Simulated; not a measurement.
# Cd3Nb, PBE: a self-consistent calculation at fixed positions

Program: an electronic-structure code (development build), plane waves with its own PAW datasets. The cell is strained, with displaced atoms. It was generated, and needn't be a real material.

## Input

Lengths are in Å, energies in eV and positions fractional. Keys for the starting density, mixing and convergence are left out.

```yaml
crystal:
  lattice:
    - [4.290118, 0.00911, -0.023149]
    - [0.00911, 4.275045, -0.019559]
    - [-0.023149, -0.019559, 4.299982]
  atoms:
    - { symbol: Cd, position: [0.045389, 0.462447, 0.474894] }
    - { symbol: Cd, position: [0.386826, 0.031957, 0.461556] }
    - { symbol: Cd, position: [0.562495, 0.486831, 0.974813] }
    - { symbol: Nb, position: [0.99592, 0.030327, 0.986325] }
kpoints:
  mp_grid: { grid: [4, 4, 4], shift: [0.0, 0.5, 0.5] }
magnetization:
  spin_polarized: false
scf:
  occupations: { method: fermi_dirac }
  lower_state_search: "off"
hamiltonian:
  pseudopotentials: { kind: paw }
  xc: pbe
basis:
  ecutwfc: 420
```

## Result

- Free energy: -29313.3372 eV per cell, -7328.3343 eV per atom (its zero depends on the PAW datasets)
- Energy extrapolated to zero smearing: -29313.3010 eV per cell
- Valence electrons: 73
- k-points at the start of the run: 32
- Spin: not polarised

Electrons near each atom are the smooth valence density's integral over a sphere (radii in Å: Cd 1.40, Nb 1.40). The spheres may overlap, only waves up to 11 Å⁻¹ are summed, and the values aren't ionic charges.

| Atom | Electrons |
|---|---|
| Cd 1 | 19.07 |
| Cd 2 | 19.11 |
| Cd 3 | 18.91 |
| Nb 4 | 11.25 |

Long-wave Fourier components of the smooth valence density, as its integral over the cell times exp(-iG·r), in electrons:

| h k l | d, Å | Re | Im |
|---|---|---|---|
| 0 0 1 | 4.300 | -6.51 | -3.08 |
| 1 0 0 | 4.290 | -2.46 | -8.71 |
| 0 1 0 | 4.275 | -6.96 | -10.1 |
| 1 0 -1 | 3.053 | -4.93 | 18.7 |
| 0 1 -1 | 3.045 | -5.73 | 6.03 |
| 1 1 0 | 3.034 | -5.77 | -11.3 |
| 1 -1 0 | 3.022 | -1.37 | -8.69 |
| 1 0 1 | 3.021 | -12.0 | 16.6 |
| 0 1 1 | 3.018 | -7.44 | 0.67 |
| 1 1 -1 | 2.496 | 38.1 | -5.89 |
| 1 -1 -1 | 2.474 | 32.5 | -6.23 |
| 1 -1 1 | 2.471 | 31.3 | 4.37 |
| 1 1 1 | 2.463 | 36.3 | 6.92 |
| 0 0 2 | 2.150 | 32.1 | 11.6 |

This state isn't known to be the ground state.
